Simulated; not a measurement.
# U2O2S2, PBE: a self-consistent calculation at fixed positions

Program: an electronic-structure code (development build), plane waves with its own PAW datasets. The cell matches entry 9009189 of the Crystallography Open Database, at 1.021 times its volume per atom.

## Input

Lengths are in Å, energies in eV and positions fractional. Keys for the starting density, mixing and convergence are left out.

```yaml
crystal:
  lattice:
    - [3.869887, 0.0, 0.0]
    - [0.0, 3.869887, 0.0]
    - [0.0, 0.0, 6.740834]
  atoms:
    - { symbol: U, position: [0.0, 0.5, 0.2] }
    - { symbol: U, position: [0.5, 0.0, 0.8] }
    - { symbol: O, position: [0.0, 0.0, 0.0] }
    - { symbol: O, position: [0.5, 0.5, 0.0] }
    - { symbol: S, position: [0.0, 0.5, 0.638] }
    - { symbol: S, position: [0.5, 0.0, 0.362] }
kpoints:
  mp_grid: { grid: [5, 5, 3], shift: [0.5, 0.5, 0.5] }
magnetization:
  spin_polarized: false
scf:
  occupations: { method: fermi_dirac }
  lower_state_search: "off"
hamiltonian:
  pseudopotentials: { kind: paw }
  xc: pbe
basis:
  ecutwfc: 420
```

## Result

- Free energy: -31128.9416 eV per cell, -5188.1569 eV per atom (its zero depends on the PAW datasets)
- Energy extrapolated to zero smearing: -31128.6353 eV per cell
- Valence electrons: 52
- k-points at the start of the run: 12
- Spin: not polarised

Electrons near each atom are the smooth valence density's integral over a sphere (radii in Å: U 1.40, O 0.95, S 1.32). The spheres may overlap, only waves up to 11 Å⁻¹ are summed, and the values aren't ionic charges.

| Atom | Electrons |
|---|---|
| U 1 | 10.84 |
| U 2 | 10.84 |
| O 3 | 5.72 |
| O 4 | 5.72 |
| S 5 | 5.37 |
| S 6 | 5.37 |

Long-wave Fourier components of the smooth valence density, as the integral over the cell of the density times exp(-iG·r), in electrons:

| h k l | d, Å | Re | Im |
|---|---|---|---|
| 0 0 1 | 6.741 | 11.6 | 0.00 |
| 0 0 2 | 3.370 | -2.08 | 0.00 |
| 0 1 1 | 3.356 | 0.00 | 7.43 |
| 0 1 -1 | 3.356 | 0.00 | -7.43 |
| 1 0 1 | 3.356 | 0.00 | -7.43 |
| 1 0 -1 | 3.356 | 0.00 | 7.43 |
| 1 1 0 | 2.736 | -5.24 | 0.00 |
| 1 -1 0 | 2.736 | -5.24 | 0.00 |
| 0 1 2 | 2.542 | 0.00 | 8.42 |
| 0 1 -2 | 2.542 | 0.00 | -8.42 |
| 1 0 2 | 2.542 | 0.00 | -8.42 |
| 1 0 -2 | 2.542 | 0.00 | 8.42 |
| 1 1 1 | 2.535 | 7.86 | 0.00 |
| 1 1 -1 | 2.535 | 7.86 | 0.00 |

This state isn't known to be the ground state.
